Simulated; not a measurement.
# K4Ag2Sb2, LDA: a self-consistent calculation at fixed positions

Program: an electronic-structure code (development build), plane waves with its own PAW datasets. The cell matches entry 7209345 of the Crystallography Open Database, at 1.040 times its volume per atom.

## Input

Lengths are in Å, energies in eV and positions fractional. Keys for the starting density, mixing and convergence are left out.

```yaml
crystal:
  lattice:
    - [5.289609, 4.200274, 0.0]
    - [5.289609, -4.200274, 0.0]
    - [0.0, 0.0, -6.363744]
  atoms:
    - { symbol: K, position: [0.6822, 0.9744, 0.76] }
    - { symbol: K, position: [0.3178, 0.0256, 0.26] }
    - { symbol: K, position: [0.9744, 0.6822, 0.24] }
    - { symbol: K, position: [0.0256, 0.3178, 0.74] }
    - { symbol: Ag, position: [0.5023, 0.5023, 0.0] }
    - { symbol: Ag, position: [0.4977, 0.4977, 0.5] }
    - { symbol: Sb, position: [0.237, 0.763, 0.75] }
    - { symbol: Sb, position: [0.763, 0.237, 0.25] }
kpoints:
  mp_grid: { grid: [3, 3, 3], shift: [0.5, 0.5, 0.5] }
magnetization:
  spin_polarized: false
scf:
  occupations: { method: fermi_dirac }
  lower_state_search: "off"
hamiltonian:
  pseudopotentials: { kind: paw }
  xc: lda
basis:
  ecutwfc: 420
```

## Result

- Free energy: -33575.9261 eV per cell, -4196.9908 eV per atom (its zero depends on the PAW datasets)
- Energy extrapolated to zero smearing: -33575.9260 eV per cell
- Valence electrons: 104
- k-points at the start of the run: 8
- Spin: not polarised

Electrons near each atom are the smooth valence density's integral over a sphere (radii in Å: K 1.40, Ag 1.40, Sb 1.40). The spheres may overlap, only waves up to 11 Å⁻¹ are summed, and the values aren't ionic charges.

| Atom | Electrons |
|---|---|
| K 1 | 7.82 |
| K 2 | 7.82 |
| K 3 | 7.82 |
| K 4 | 7.82 |
| Ag 5 | 18.02 |
| Ag 6 | 18.02 |
| Sb 7 | 13.16 |
| Sb 8 | 13.16 |

Long-wave Fourier components of the smooth valence density, as the integral over the cell of the density times exp(-iG·r), in electrons:

| h k l | d, Å | Re | Im |
|---|---|---|---|
| 0 1 0 | 6.579 | -23.7 | 0.00 |
| 1 0 0 | 6.579 | -23.7 | 0.00 |
| 1 1 0 | 5.290 | 42.4 | 0.00 |
| 0 1 1 | 4.574 | -13.5 | 1.35 |
| 0 1 -1 | 4.574 | 13.5 | 1.35 |
| 1 0 1 | 4.574 | 13.5 | 1.35 |
| 1 0 -1 | 4.574 | -13.5 | 1.35 |
| 1 -1 0 | 4.200 | 1.42 | 0.00 |
| 1 1 1 | 4.068 | 0.00 | 0.45 |
| 1 1 -1 | 4.068 | 0.00 | 0.45 |
| 1 -1 1 | 3.506 | -18.6 | 0.00 |
| 1 -1 -1 | 3.506 | 18.6 | 0.00 |
| 0 2 0 | 3.289 | 11.2 | 0.00 |
| 2 0 0 | 3.289 | 11.2 | 0.00 |

This state isn't known to be the ground state.
